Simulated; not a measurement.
# Cl, PBE: a self-consistent calculation at fixed positions

Program: an electronic-structure code (development build), plane waves with its own PAW datasets. The system is an isolated atom, molecule or cluster in a periodic box.

## Input

Lengths are in Å, energies in eV and positions fractional. Keys for the starting density, mixing and convergence are left out.

```yaml
crystal:
  lattice:
    - [5.313841, 0.0, 0.0]
    - [0.0, 6.527301, 0.0]
    - [0.0, 0.0, 5.74655]
  atoms:
    - { symbol: Cl, position: [0.271414, 0.929396, 0.130702] }
kpoints:
  mp_grid: { grid: [1, 1, 1], shift: [0.0, 0.0, 0.0] }
magnetization:
  spin_polarized: false
scf:
  occupations: { method: fermi_dirac }
  lower_state_search: "off"
hamiltonian:
  pseudopotentials: { kind: paw }
  xc: pbe
basis:
  ecutwfc: 420
```

## Result

- Free energy: -1077.8699 eV per cell, -1077.8699 eV per atom (its zero depends on the PAW datasets)
- Energy extrapolated to zero smearing: -1077.7348 eV per cell
- Valence electrons: 7
- k-points at the start of the run: 1
- Spin: not polarised

Electrons near each atom are the smooth valence density's integral over a sphere (radii in Å: Cl 1.28). The spheres may overlap, only waves up to 11 Å⁻¹ are summed, and the values aren't ionic charges.

| Atom | Electrons |
|---|---|
| Cl 1 | 5.83 |

Long-wave Fourier components of the smooth valence density, as its integral over the cell times exp(-iG·r), in electrons:

| h k l | d, Å | Re | Im |
|---|---|---|---|
| 0 1 0 | 6.527 | 5.40 | 2.56 |
| 0 0 1 | 5.747 | 3.89 | -4.18 |
| 1 0 0 | 5.314 | -0.74 | -5.49 |
| 0 1 1 | 4.313 | 4.55 | -1.81 |
| 0 1 -1 | 4.313 | 1.48 | 4.67 |
| 1 1 0 | 4.121 | 1.44 | -4.52 |
| 1 -1 0 | 4.121 | -2.59 | -3.98 |
| 1 0 1 | 3.901 | -3.72 | -2.62 |
| 1 0 -1 | 3.901 | 2.88 | -3.52 |
| 1 1 1 | 3.349 | -1.92 | -3.41 |
| 1 1 -1 | 3.349 | 3.54 | -1.67 |
| 1 -1 1 | 3.349 | -3.85 | -0.67 |
| 1 -1 -1 | 3.349 | 0.94 | -3.80 |
| 0 2 0 | 3.264 | 2.38 | 2.93 |

This state isn't known to be the ground state.
